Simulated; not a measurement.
# Cl2, r2SCAN: a self-consistent calculation at fixed positions

Program: an electronic-structure code (development build), plane waves with its own PAW datasets. The system is an isolated atom, molecule or cluster in a periodic box.

## Input

Lengths are in Å, energies in eV and positions fractional. Keys for the starting density, mixing and convergence are left out.

```yaml
crystal:
  lattice:
    - [13.986198, 0.0, 0.0]
    - [0.0, 10.50598, 0.0]
    - [0.0, 0.0, 8.662302]
  atoms:
    - { symbol: Cl, position: [0.607148, 0.409664, 0.189814] }
    - { symbol: Cl, position: [0.758437, 0.563155, 0.195532] }
kpoints:
  mp_grid: { grid: [1, 1, 1], shift: [0.0, 0.0, 0.0] }
magnetization:
  spin_polarized: false
scf:
  occupations: { method: fermi_dirac }
  lower_state_search: "off"
hamiltonian:
  pseudopotentials: { kind: paw }
  xc: r2scan
basis:
  ecutwfc: 500
```

## Result

- Free energy: -2165.2835 eV per cell, -1082.6418 eV per atom (its zero depends on the PAW datasets)
- Energy extrapolated to zero smearing: -2165.2553 eV per cell
- Valence electrons: 14
- k-points at the start of the run: 1
- Spin: not polarised

Electrons near each atom are the smooth valence density's integral over a sphere (radii in Å: Cl 1.28). The spheres may overlap, only waves up to 11 Å⁻¹ are summed, and the values aren't ionic charges.

| Atom | Electrons |
|---|---|
| Cl 1 | 5.84 |
| Cl 2 | 5.84 |

Long-wave Fourier components of the smooth valence density, as its integral over the cell times exp(-iG·r), in electrons:

| h k l | d, Å | Re | Im |
|---|---|---|---|
| 1 0 0 | 13.986 | -4.94 | 11.0 |
| 0 1 0 | 10.506 | -11.6 | -1.00 |
| 0 0 1 | 8.662 | 4.49 | -11.9 |
| 1 1 0 | 8.400 | 3.62 | -6.51 |
| 1 -1 0 | 8.400 | 4.19 | -12.0 |
| 1 0 1 | 7.364 | 7.72 | 7.67 |
| 1 0 -1 | 7.364 | -11.1 | -0.69 |
| 2 0 0 | 6.993 | -4.78 | -5.38 |
| 0 1 1 | 6.684 | -4.55 | 9.52 |
| 0 1 -1 | 6.684 | -2.91 | -10.3 |
| 1 1 1 | 6.030 | -4.28 | -5.05 |
| 1 1 -1 | 6.030 | 6.87 | 1.02 |
| 1 -1 1 | 6.030 | -8.84 | -7.40 |
| 1 -1 -1 | 6.030 | 11.5 | -0.27 |

This state isn't known to be the ground state.
